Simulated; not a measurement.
# CrS2Tl, r2SCAN0: a self-consistent calculation at fixed positions

Program: an electronic-structure code (development build), plane waves with its own PAW datasets. The cell is a crystal's, with a point defect. It was generated, and needn't be a real material.

## Input

Lengths are in Å, energies in eV and positions fractional. Keys for the starting density, mixing and convergence are left out.

```yaml
crystal:
  lattice:
    - [3.648948, -0.038204, -0.081863]
    - [-1.857559, 3.047309, 0.00027]
    - [-2.004566, 0.931535, 7.335373]
  atoms:
    - { symbol: Cr, position: [0.237742, 0.806361, 0.509502], spin: 3.0 }
    - { symbol: S, position: [0.319887, 0.553813, 0.153201], spin: 0.0 }
    - { symbol: Tl, position: [0.955681, 0.912866, 0.988719], spin: 0.0 }
    - { symbol: S, position: [0.580493, 0.421119, 0.821857], spin: 0.0 }
kpoints:
  mp_grid: { grid: [6, 6, 3], shift: [0, 0, 0] }
magnetization:
  spin_polarized: true
scf:
  occupations: { method: fermi_dirac, width: 0.1024 }
hamiltonian:
  pseudopotentials: { kind: paw }
  xc: r2scan0
basis:
  ecutwfc: 500
```

## Result

- Free energy: -16644.3954 eV per cell, -4161.0989 eV per atom (its zero depends on the PAW datasets)
- Energy extrapolated to zero smearing: -16644.3954 eV per cell
- Valence electrons: 39
- k-points at the start of the run: 56
- Spin: collinear
- Total spin moment of the cell: about 5.0 μB

Electrons near each atom are the smooth valence density's integral over a sphere (radii in Å: Cr 1.40, S 1.32, Tl 1.40). The spheres may overlap, only waves up to 11 Å⁻¹ are summed, and the values aren't ionic charges. The spin moments are the program's own, from other spheres that don't overlap.

| Atom | Electrons | Spin moment, μB |
|---|---|---|
| Cr 1 | 12.74 | 4.33 |
| S 2 | 5.69 | 0.01 |
| Tl 3 | 12.11 | 0.00 |
| S 4 | 5.92 | 0.00 |

Long-wave Fourier components of the smooth valence density, as the integral over the cell of the density times exp(-iG·r), in electrons:

| h k l | d, Å | Re | Im |
|---|---|---|---|
| 0 0 1 | 7.300 | 3.87 | 2.01 |
| 0 0 2 | 3.650 | 15.1 | -0.64 |
| 1 -1 -1 | 3.133 | 11.7 | 1.59 |
| 1 0 0 | 3.040 | 3.86 | -8.76 |
| 1 0 -1 | 3.018 | 7.01 | 11.3 |
| 1 -1 0 | 3.011 | -0.24 | -5.32 |
| 0 1 0 | 3.010 | 4.18 | 12.1 |
| 0 1 1 | 2.897 | 1.13 | -4.76 |
| 1 -1 -2 | 2.764 | -6.44 | -7.61 |
| 0 1 -1 | 2.680 | -0.63 | -5.66 |
| 1 0 1 | 2.634 | 1.72 | 9.23 |
| 1 0 -2 | 2.592 | 11.2 | -7.09 |
| 1 -1 1 | 2.529 | 16.9 | 3.10 |
| 0 1 2 | 2.459 | 10.8 | 11.5 |

This state isn't known to be the ground state. A hybrid can settle in a wrong state on a partly filled d or f shell, so these values are doubtful.
